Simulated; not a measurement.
# Li2N2O6, a composed functional: a self-consistent calculation at fixed positions

Program: an electronic-structure code (development build), plane waves with its own PAW datasets. The cell is a slab in vacuum. It was generated, and needn't be a real material.

## Input

Lengths are in Å, energies in eV and positions fractional. Keys for the starting density, mixing and convergence are left out.

```yaml
crystal:
  lattice:
    - [4.702385, 0.0, 0.0]
    - [-2.350757, -4.068791, 0.0]
    - [0.0, 0.0, 15.288251]
  atoms:
    - { symbol: Li, position: [0.256671, 0.83853, 0.213983] }
    - { symbol: Li, position: [0.565394, 0.4738, 0.041622] }
    - { symbol: "N", position: [0.889089, 0.120115, 0.132915] }
    - { symbol: "N", position: [0.545963, 0.454376, 0.299298] }
    - { symbol: O, position: [0.862374, 0.546935, 0.123154] }
    - { symbol: O, position: [0.352665, 0.138262, 0.139686] }
    - { symbol: O, position: [0.347784, 0.637765, 0.125416] }
    - { symbol: O, position: [0.532534, 0.960135, 0.292439] }
    - { symbol: O, position: [0.010119, 0.46478, 0.284158] }
    - { symbol: O, position: [0.038991, 0.917993, 0.279859] }
kpoints:
  mp_grid: { grid: [5, 5, 1], shift: [0.0, 0.5, 0.0] }
magnetization:
  spin_polarized: false
scf:
  occupations: { method: fermi_dirac }
  lower_state_search: "off"
hamiltonian:
  pseudopotentials: { kind: paw }
  xc:
    exchange: { pbe: { weight: 1.0, kappa: 0.743, mu: 0.2357 } }
    correlation: lda
basis:
  ecutwfc: 420
```

## Result

- Free energy: -4623.2544 eV per cell, -462.3254 eV per atom (its zero depends on the PAW datasets)
- Energy extrapolated to zero smearing: -4623.0892 eV per cell
- Valence electrons: 52
- k-points at the start of the run: 13
- Spin: not polarised

Electrons near each atom are the smooth valence density's integral over a sphere (radii in Å: Li 1.40, N 1.02, O 0.95). The spheres may overlap, only waves up to 11 Å⁻¹ are summed, and the values aren't ionic charges.

| Atom | Electrons |
|---|---|
| Li 1 | 6.87 |
| Li 2 | 3.40 |
| N 3 | 4.02 |
| N 4 | 3.95 |
| O 5 | 5.29 |
| O 6 | 5.30 |
| O 7 | 5.29 |
| O 8 | 5.22 |
| O 9 | 5.16 |
| O 10 | 5.22 |

Long-wave Fourier components of the smooth valence density, as the integral over the cell of the density times exp(-iG·r), in electrons:

| h k l | d, Å | Re | Im |
|---|---|---|---|
| 0 0 1 | 15.288 | 13.4 | -42.3 |
| 0 0 2 | 7.644 | -20.7 | -14.3 |
| 0 0 3 | 5.096 | -2.31 | 2.04 |
| 1 0 0 | 4.072 | -0.45 | -2.70 |
| 1 -1 0 | 4.071 | -4.43 | -4.95 |
| 0 1 0 | 4.069 | -2.17 | 1.96 |
| 1 0 1 | 3.934 | -4.03 | -1.97 |
| 1 0 -1 | 3.934 | 1.81 | -0.27 |
| 1 -1 1 | 3.934 | -3.43 | 3.48 |
| 1 -1 -1 | 3.934 | 4.38 | -6.31 |
| 0 1 1 | 3.932 | -1.34 | -0.79 |
| 0 1 -1 | 3.932 | -5.58 | -0.29 |
| 0 0 4 | 3.822 | -5.53 | -12.6 |
| 1 0 2 | 3.594 | -5.71 | 2.99 |

This state isn't known to be the ground state.
